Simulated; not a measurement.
# TaRh, PBE: a self-consistent calculation at fixed positions

Program: an electronic-structure code (development build), plane waves with its own PAW datasets. The system is an isolated atom, molecule or cluster in a periodic box.

## Input

Lengths are in Å, energies in eV and positions fractional. Keys for the starting density, mixing and convergence are left out.

```yaml
crystal:
  lattice:
    - [5.746224, 0.0, 0.0]
    - [0.0, 10.670879, 0.0]
    - [0.0, 0.0, 7.07056]
  atoms:
    - { symbol: Ta, position: [0.33997, 0.605761, 0.252552] }
    - { symbol: Rh, position: [0.335454, 0.365932, 0.011111] }
kpoints:
  mp_grid: { grid: [1, 1, 1], shift: [0.0, 0.0, 0.0] }
magnetization:
  spin_polarized: false
scf:
  occupations: { method: fermi_dirac }
  lower_state_search: "off"
hamiltonian:
  pseudopotentials: { kind: paw }
  xc: pbe
basis:
  ecutwfc: 420
```

## Result

- Free energy: -16323.2362 eV per cell, -8161.6181 eV per atom (its zero depends on the PAW datasets)
- Energy extrapolated to zero smearing: -16322.9916 eV per cell
- Valence electrons: 30
- k-points at the start of the run: 1
- Spin: not polarised

Electrons near each atom are the smooth valence density's integral over a sphere (radii in Å: Ta 1.40, Rh 1.40). The spheres may overlap, only waves up to 11 Å⁻¹ are summed, and the values aren't ionic charges.

| Atom | Electrons |
|---|---|
| Ta 1 | 10.62 |
| Rh 2 | 15.73 |

Long-wave Fourier components of the smooth valence density, as its integral over the cell times exp(-iG·r), in electrons:

| h k l | d, Å | Re | Im |
|---|---|---|---|
| 0 1 0 | 10.671 | -20.5 | -4.76 |
| 0 0 1 | 7.071 | 15.4 | -12.3 |
| 0 1 1 | 5.894 | -4.38 | -2.08 |
| 0 1 -1 | 5.894 | -15.4 | -20.1 |
| 1 0 0 | 5.746 | -13.0 | -21.3 |
| 0 2 0 | 5.335 | 1.04 | 4.76 |
| 1 1 0 | 5.059 | 4.85 | 16.9 |
| 1 -1 0 | 5.059 | 13.1 | 12.4 |
| 1 0 1 | 4.459 | -15.3 | -6.26 |
| 1 0 -1 | 4.459 | 1.55 | -16.9 |
| 0 2 1 | 4.259 | -8.97 | 11.3 |
| 0 2 -1 | 4.259 | 6.14 | 15.4 |
| 1 1 1 | 4.114 | -0.08 | 4.75 |
| 1 1 -1 | 4.114 | -7.77 | 20.2 |

This state isn't known to be the ground state.
